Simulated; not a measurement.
# Pb3, LDA: a self-consistent calculation at fixed positions

Program: an electronic-structure code (development build), plane waves with its own PAW datasets. The cell is a crystal's, with a point defect. It was generated, and needn't be a real material.

## Input

Lengths are in Å, energies in eV and positions fractional. Keys for the starting density, mixing and convergence are left out.

```yaml
crystal:
  lattice:
    - [4.793427, -0.065222, -0.09517]
    - [-0.065222, 4.694064, 0.018529]
    - [-0.09517, 0.018529, 4.668327]
  atoms:
    - { symbol: Pb, position: [0.967383, 0.456094, 0.472389] }
    - { symbol: Pb, position: [0.500491, 0.032039, 0.489556] }
    - { symbol: Pb, position: [0.484339, 0.538609, 0.961507] }
kpoints:
  mp_grid: { grid: [4, 4, 4], shift: [0.0, 0.5, 0.0] }
magnetization:
  spin_polarized: false
scf:
  occupations: { method: fermi_dirac }
  lower_state_search: "off"
hamiltonian:
  pseudopotentials: { kind: paw }
  xc: lda
basis:
  ecutwfc: 420
```

## Result

- Free energy: -34806.5057 eV per cell, -11602.1686 eV per atom (its zero depends on the PAW datasets)
- Energy extrapolated to zero smearing: -34806.4786 eV per cell
- Valence electrons: 42
- k-points at the start of the run: 32
- Spin: not polarised

Electrons near each atom are the smooth valence density's integral over a sphere (radii in Å: Pb 1.40). The spheres may overlap, only waves up to 11 Å⁻¹ are summed, and the values aren't ionic charges.

| Atom | Electrons |
|---|---|
| Pb 1 | 12.01 |
| Pb 2 | 12.02 |
| Pb 3 | 11.99 |

Long-wave Fourier components of the smooth valence density, as its integral over the cell times exp(-iG·r), in electrons:

| h k l | d, Å | Re | Im |
|---|---|---|---|
| 1 0 0 | 4.789 | -10.8 | 1.14 |
| 0 1 0 | 4.693 | -9.98 | -2.43 |
| 0 0 1 | 4.665 | -10.6 | 0.01 |
| 1 0 -1 | 3.411 | -8.34 | 0.36 |
| 1 -1 0 | 3.398 | -8.68 | 1.74 |
| 0 1 1 | 3.320 | -8.93 | 4.69 |
| 1 1 0 | 3.307 | -7.15 | -3.29 |
| 0 1 -1 | 3.297 | -6.95 | 6.79 |
| 1 0 1 | 3.277 | -7.08 | -5.20 |
| 1 -1 -1 | 2.792 | 20.4 | -0.08 |
| 1 1 -1 | 2.727 | 19.0 | -2.28 |
| 1 -1 1 | 2.704 | 18.6 | 6.06 |
| 1 1 1 | 2.670 | 18.1 | 3.70 |
| 2 0 0 | 2.395 | 16.4 | 3.30 |

This state isn't known to be the ground state.
